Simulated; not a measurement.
# Co2Ti2O6, PBE +U: a self-consistent calculation at fixed positions

Program: an electronic-structure code (development build), plane waves with its own PAW datasets. The cell is a known structure type with other elements put in, at an estimated volume. It was generated, and needn't be a real material.

## Input

Lengths are in Å, energies in eV and positions fractional. Keys for the starting density, mixing and convergence are left out.

```yaml
crystal:
  lattice:
    - [3.44190985, 0.0, 0.0]
    - [0.0, 3.44190985, 0.0]
    - [0.0, 0.0, 6.88381969]
  atoms:
    - { symbol: Co, position: [0.0, 0.0, 0.0], spin: 3.0 }
    - { symbol: Co, position: [0.0, 0.0, 0.5], spin: 3.0 }
    - { symbol: Ti, position: [0.5, 0.5, 0.25], spin: 1.0 }
    - { symbol: Ti, position: [0.5, 0.5, 0.75], spin: 1.0 }
    - { symbol: O, position: [0.0, 0.0, 0.25] }
    - { symbol: O, position: [0.0, 0.0, 0.75] }
    - { symbol: O, position: [0.5, 0.0, 0.0] }
    - { symbol: O, position: [0.5, 0.0, 0.5] }
    - { symbol: O, position: [0.0, 0.5, 0.0] }
    - { symbol: O, position: [0.0, 0.5, 0.5] }
kpoints:
  mp_grid: { grid: [5, 5, 3], shift: [0.5, 0.5, 0.5] }
magnetization:
  spin_polarized: true
scf:
  occupations: { method: fermi_dirac }
hamiltonian:
  pseudopotentials: { kind: paw }
  xc: pbe
  hubbard:
    projectors: all-electron-ortho-atomic
    sites:
      - { species: Co, l: d, u_eff: 5.52 }
      - { species: Ti, l: d, u_eff: 1.71 }
basis:
  ecutwfc: 420
```

## Result

- Free energy: -18642.1337 eV per cell, -1864.2134 eV per atom (its zero depends on the PAW datasets)
- Energy extrapolated to zero smearing: -18642.1040 eV per cell
- Valence electrons: 94
- k-points at the start of the run: 38 (the crystal's symmetry wasn't imposed)
- Spin: collinear
- Total spin moment of the cell: about 2.0 μB

Electrons near each atom are the smooth valence density's integral over a sphere (radii in Å: Co 1.39, Ti 1.40, O 0.95). The spheres may overlap, only waves up to 11 Å⁻¹ are summed, and the values aren't ionic charges. The spin moments are the program's own, from other spheres that don't overlap.

| Atom | Electrons | Spin moment, μB |
|---|---|---|
| Co 1 | 20.72 | 0.00 |
| Co 2 | 20.72 | 0.00 |
| Ti 3 | 10.54 | 0.92 |
| Ti 4 | 10.53 | 0.94 |
| O 5 | 5.93 | -0.04 |
| O 6 | 5.92 | -0.04 |
| O 7 | 5.93 | -0.03 |
| O 8 | 5.93 | -0.03 |
| O 9 | 5.93 | -0.03 |
| O 10 | 5.93 | -0.03 |

Long-wave Fourier components of the smooth valence density, as the integral over the cell of the density times exp(-iG·r), in electrons:

| h k l | d, Å | Re | Im |
|---|---|---|---|
| 0 1 0 | 3.442 | 20.3 | 0.00 |
| 1 0 0 | 3.442 | 20.3 | 0.00 |
| 0 0 2 | 3.442 | 20.3 | 0.00 |
| 1 1 0 | 2.434 | 26.5 | 0.00 |
| 1 -1 0 | 2.434 | 26.5 | 0.00 |
| 0 1 2 | 2.434 | 26.5 | 0.00 |
| 0 1 -2 | 2.434 | 26.5 | 0.00 |
| 1 0 2 | 2.434 | 26.5 | 0.00 |
| 1 0 -2 | 2.434 | 26.5 | 0.00 |
| 1 1 1 | 2.295 | 0.00 | -0.07 |
| 1 1 -1 | 2.295 | 0.00 | 0.07 |
| 1 -1 1 | 2.295 | 0.00 | -0.07 |
| 1 -1 -1 | 2.295 | 0.00 | 0.07 |
| 0 0 3 | 2.295 | 0.00 | -0.18 |

This state isn't known to be the ground state.
